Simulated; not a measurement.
# SnTaGa3, r2SCAN: a self-consistent calculation at fixed positions

Program: an electronic-structure code (development build), plane waves with its own PAW datasets. The cell is a known structure type with other elements put in, at an estimated volume. It was generated, and needn't be a real material.

## Input

Lengths are in Å, energies in eV and positions fractional. Keys for the starting density, mixing and convergence are left out.

```yaml
crystal:
  lattice:
    - [4.380732, 0.0, 0.0]
    - [0.0, 4.380732, 0.0]
    - [0.0, 0.0, 4.380732]
  atoms:
    - { symbol: Sn, position: [0.0, 0.0, 0.0] }
    - { symbol: Ta, position: [0.5, 0.5, 0.5] }
    - { symbol: Ga, position: [0.0, 0.5, 0.5] }
    - { symbol: Ga, position: [0.5, 0.0, 0.5] }
    - { symbol: Ga, position: [0.5, 0.5, 0.0] }
kpoints:
  mp_grid: { grid: [4, 4, 4], shift: [0.5, 0.5, 0.5] }
magnetization:
  spin_polarized: false
scf:
  occupations: { method: fermi_dirac }
  lower_state_search: "off"
hamiltonian:
  pseudopotentials: { kind: paw }
  xc: r2scan
basis:
  ecutwfc: 500
```

## Result

- Free energy: -27345.6239 eV per cell, -5469.1248 eV per atom (its zero depends on the PAW datasets)
- Energy extrapolated to zero smearing: -27345.5930 eV per cell
- Valence electrons: 66
- k-points at the start of the run: 4
- Spin: not polarised

Electrons near each atom are the smooth valence density's integral over a sphere (radii in Å: Sn 1.40, Ta 1.40, Ga 1.40). The spheres may overlap, only waves up to 11 Å⁻¹ are summed, and the values aren't ionic charges.

| Atom | Electrons |
|---|---|
| Sn 1 | 12.10 |
| Ta 2 | 12.92 |
| Ga 3 | 12.85 |
| Ga 4 | 12.85 |
| Ga 5 | 12.85 |

Long-wave Fourier components of the smooth valence density, as its integral over the cell times exp(-iG·r), in electrons:

| h k l | d, Å | Re | Im |
|---|---|---|---|
| 0 0 1 | 4.381 | -9.75 | 0.00 |
| 0 1 0 | 4.381 | -9.75 | 0.00 |
| 1 0 0 | 4.381 | -9.75 | 0.00 |
| 0 1 1 | 3.098 | 6.11 | 0.00 |
| 0 1 -1 | 3.098 | 6.11 | 0.00 |
| 1 0 1 | 3.098 | 6.11 | 0.00 |
| 1 0 -1 | 3.098 | 6.11 | 0.00 |
| 1 1 0 | 3.098 | 6.11 | 0.00 |
| 1 -1 0 | 3.098 | 6.11 | 0.00 |
| 1 1 1 | 2.529 | 26.2 | 0.00 |
| 1 1 -1 | 2.529 | 26.2 | 0.00 |
| 1 -1 1 | 2.529 | 26.2 | 0.00 |
| 1 -1 -1 | 2.529 | 26.2 | 0.00 |
| 0 0 2 | 2.190 | 32.2 | 0.00 |

This state isn't known to be the ground state.
